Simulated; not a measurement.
# SnSe4Cu2Zn, r2SCAN +U: a self-consistent calculation at fixed positions

Program: an electronic-structure code (development build), plane waves with its own PAW datasets. The cell is strained, with displaced atoms. It was generated, and needn't be a real material.

## Input

Lengths are in Å, energies in eV and positions fractional. Keys for the starting density, mixing and convergence are left out.

```yaml
crystal:
  lattice:
    - [0.038674, 5.7648, -0.021594]
    - [5.745054, 0.038674, -0.002804]
    - [2.894658, 2.923258, -5.811565]
  atoms:
    - { symbol: Sn, position: [0.567457, 0.552939, 0.938422] }
    - { symbol: Se, position: [0.661944, 0.689907, 0.231297] }
    - { symbol: Se, position: [0.336989, 0.865648, 0.764875] }
    - { symbol: Se, position: [0.147035, 0.092348, 0.275948] }
    - { symbol: Se, position: [0.857821, 0.35944, 0.75512] }
    - { symbol: Cu, position: [0.756667, 0.219661, 0.537769] }
    - { symbol: Cu, position: [0.232742, 0.738658, 0.509775] }
    - { symbol: Zn, position: [0.04151, 0.999737, 0.000163] }
kpoints:
  mp_grid: { grid: [4, 4, 3], shift: [0.0, 0.5, 0.0] }
magnetization:
  spin_polarized: false
scf:
  occupations: { method: fermi_dirac, width: 0.0111 }
  lower_state_search: "off"
hamiltonian:
  pseudopotentials: { kind: paw }
  xc: r2scan
  hubbard:
    projectors: all-electron-ortho-atomic
    sites: [{ species: Zn, l: d, u_eff: 2.07 }]
basis:
  ecutwfc: 500
```

## Result

- Free energy: -44540.7370 eV per cell, -5567.5921 eV per atom (its zero depends on the PAW datasets)
- Energy extrapolated to zero smearing: -44540.7370 eV per cell
- Valence electrons: 128
- k-points at the start of the run: 24
- Spin: not polarised

Electrons near each atom are the smooth valence density's integral over a sphere (radii in Å: Sn 1.40, Se 1.40, Cu 1.40, Zn 1.40). The spheres may overlap, only waves up to 11 Å⁻¹ are summed, and the values aren't ionic charges.

| Atom | Electrons |
|---|---|
| Sn 1 | 12.34 |
| Se 2 | 15.07 |
| Se 3 | 15.28 |
| Se 4 | 15.10 |
| Se 5 | 15.37 |
| Cu 6 | 18.40 |
| Cu 7 | 18.59 |
| Zn 8 | 11.48 |

Eigenvalues of the Hubbard occupation matrices (for one spin):

- Zn 8 3d: 1.00 1.00 1.00 1.00 1.00

Long-wave Fourier components of the smooth valence density, as its integral over the cell times exp(-iG·r), in electrons:

| h k l | d, Å | Re | Im |
|---|---|---|---|
| 0 0 1 | 5.799 | -11.9 | 9.57 |
| 1 0 1 | 5.177 | -7.52 | 1.28 |
| 0 1 1 | 5.150 | 3.97 | -3.23 |
| 1 0 0 | 5.147 | 4.97 | 1.70 |
| 0 1 0 | 5.146 | 8.75 | 8.85 |
| 1 1 1 | 4.097 | -12.6 | 5.90 |
| 1 -1 0 | 4.042 | -13.7 | -4.78 |
| 1 1 2 | 3.355 | 51.8 | 39.0 |
| 1 1 0 | 3.337 | 44.6 | -46.7 |
| 1 -1 1 | 3.323 | 44.2 | -51.4 |
| 1 -1 -1 | 3.309 | 44.3 | 41.0 |
| 1 0 2 | 3.222 | 12.1 | -4.35 |
| 0 1 2 | 3.209 | -4.07 | -2.04 |
| 0 1 -1 | 3.206 | -8.13 | 12.1 |

This state isn't known to be the ground state.
